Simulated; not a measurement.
# TlAlF4, PBE: a self-consistent calculation at fixed positions

Program: an electronic-structure code (development build), plane waves with its own PAW datasets. The cell matches entry 1000222 of the Crystallography Open Database, at 1.005 times its volume per atom.

## Input

Lengths are in Å, energies in eV and positions fractional. Keys for the starting density, mixing and convergence are left out.

```yaml
crystal:
  lattice:
    - [3.65559764, 0.0, 0.0]
    - [0.0, 3.65559764, 0.0]
    - [0.0, 0.0, 6.42494425]
  atoms:
    - { symbol: Tl, position: [0.5, 0.5, 0.5] }
    - { symbol: Al, position: [0.0, 0.0, 0.0] }
    - { symbol: F, position: [0.5, 0.0, 0.0] }
    - { symbol: F, position: [0.0, 0.5, 0.0] }
    - { symbol: F, position: [0.0, 0.0, 0.2737] }
    - { symbol: F, position: [0.0, 0.0, 0.7263] }
kpoints:
  mp_grid: { grid: [5, 5, 3], shift: [0.5, 0.5, 0.0] }
magnetization:
  spin_polarized: false
scf:
  occupations: { method: fermi_dirac }
  lower_state_search: "off"
hamiltonian:
  pseudopotentials: { kind: paw }
  xc: pbe
basis:
  ecutwfc: 420
```

## Result

- Free energy: -15221.8266 eV per cell, -2536.9711 eV per atom (its zero depends on the PAW datasets)
- Energy extrapolated to zero smearing: -15221.8266 eV per cell
- Valence electrons: 44
- k-points at the start of the run: 12
- Spin: not polarised

Electrons near each atom are the smooth valence density's integral over a sphere (radii in Å: Tl 1.40, Al 1.40, F 0.96). The spheres may overlap, only waves up to 11 Å⁻¹ are summed, and the values aren't ionic charges.

| Atom | Electrons |
|---|---|
| Tl 1 | 11.09 |
| Al 2 | 4.74 |
| F 3 | 6.82 |
| F 4 | 6.82 |
| F 5 | 6.76 |
| F 6 | 6.76 |

Long-wave Fourier components of the smooth valence density, as its integral over the cell times exp(-iG·r), in electrons:

| h k l | d, Å | Re | Im |
|---|---|---|---|
| 0 0 1 | 6.425 | 2.35 | 0.00 |
| 0 1 0 | 3.656 | 4.57 | 0.00 |
| 1 0 0 | 3.656 | 4.57 | 0.00 |
| 0 0 2 | 3.212 | 8.34 | 0.00 |
| 0 1 1 | 3.177 | 6.12 | 0.00 |
| 0 1 -1 | 3.177 | 6.12 | 0.00 |
| 1 0 1 | 3.177 | 6.12 | 0.00 |
| 1 0 -1 | 3.177 | 6.12 | 0.00 |
| 1 1 0 | 2.585 | 6.00 | 0.00 |
| 1 -1 0 | 2.585 | 6.00 | 0.00 |
| 0 1 2 | 2.413 | -14.4 | 0.00 |
| 0 1 -2 | 2.413 | -14.4 | 0.00 |
| 1 0 2 | 2.413 | -14.4 | 0.00 |
| 1 0 -2 | 2.413 | -14.4 | 0.00 |

This state isn't known to be the ground state.
